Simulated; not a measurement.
# Gd2Si6, r2SCAN: a self-consistent calculation at fixed positions

Program: an electronic-structure code (development build), plane waves with its own PAW datasets. The cell is a known structure type with other elements put in, at an estimated volume. It was generated, and needn't be a real material.

## Input

Lengths are in Å, energies in eV and positions fractional. Keys for the starting density, mixing and convergence are left out.

```yaml
crystal:
  lattice:
    - [4.1176252, 4.1176252, 0.0]
    - [4.1176252, -4.1176252, 0.0]
    - [0.0, 0.0, 4.1176252]
  atoms:
    - { symbol: Gd, position: [0.0, 0.0, 0.0], spin: 7.0 }
    - { symbol: Gd, position: [0.5, 0.5, 0.0], spin: -7.0 }
    - { symbol: Si, position: [0.25, 0.75, 0.5] }
    - { symbol: Si, position: [0.75, 0.25, 0.5] }
    - { symbol: Si, position: [0.25, 0.25, 0.5] }
    - { symbol: Si, position: [0.75, 0.75, 0.5] }
    - { symbol: Si, position: [0.0, 0.5, 0.0] }
    - { symbol: Si, position: [0.5, 0.0, 0.0] }
kpoints:
  mp_grid: { grid: [3, 3, 5], shift: [0.5, 0.5, 0.0] }
magnetization:
  spin_polarized: true
scf:
  occupations: { method: methfessel_paxton, width: 0.0787 }
hamiltonian:
  pseudopotentials: { kind: paw }
  xc: r2scan
basis:
  ecutwfc: 500
```

## Result

- Free energy: -22527.5411 eV per cell, -2815.9426 eV per atom (its zero depends on the PAW datasets)
- Energy extrapolated to zero smearing: -22527.5418 eV per cell
- Valence electrons: 60
- k-points at the start of the run: 9
- Spin: collinear
- Total spin moment of the cell: about 0.0 μB

Electrons near each atom are the smooth valence density's integral over a sphere (radii in Å: Gd 1.40, Si 1.40). The spheres may overlap, only waves up to 11 Å⁻¹ are summed, and the values aren't ionic charges. The spin moments are the program's own, from other spheres that don't overlap.

| Atom | Electrons | Spin moment, μB |
|---|---|---|
| Gd 1 | 15.99 | 6.96 |
| Gd 2 | 15.99 | -6.96 |
| Si 3 | 3.25 | 0.00 |
| Si 4 | 3.25 | 0.00 |
| Si 5 | 3.25 | 0.00 |
| Si 6 | 3.25 | 0.00 |
| Si 7 | 3.26 | 0.00 |
| Si 8 | 3.26 | 0.00 |

Long-wave Fourier components of the smooth valence density, as its integral over the cell times exp(-iG·r), in electrons:

| h k l | d, Å | Re | Im |
|---|---|---|---|
| 0 0 1 | 4.118 | 22.2 | 0.00 |
| 1 1 0 | 4.118 | 22.1 | 0.00 |
| 1 -1 0 | 4.118 | 22.1 | 0.00 |
| 0 2 0 | 2.912 | 18.2 | 0.00 |
| 1 1 1 | 2.912 | 18.2 | 0.00 |
| 1 1 -1 | 2.912 | 18.2 | 0.00 |
| 1 -1 1 | 2.912 | 18.2 | 0.00 |
| 1 -1 -1 | 2.912 | 18.2 | 0.00 |
| 2 0 0 | 2.912 | 18.2 | 0.00 |
| 0 2 1 | 2.377 | 18.5 | 0.00 |
| 0 2 -1 | 2.377 | 18.5 | 0.00 |
| 2 0 1 | 2.377 | 18.5 | 0.00 |
| 2 0 -1 | 2.377 | 18.5 | 0.00 |
| 0 0 2 | 2.059 | 13.7 | 0.00 |

This state isn't known to be the ground state.
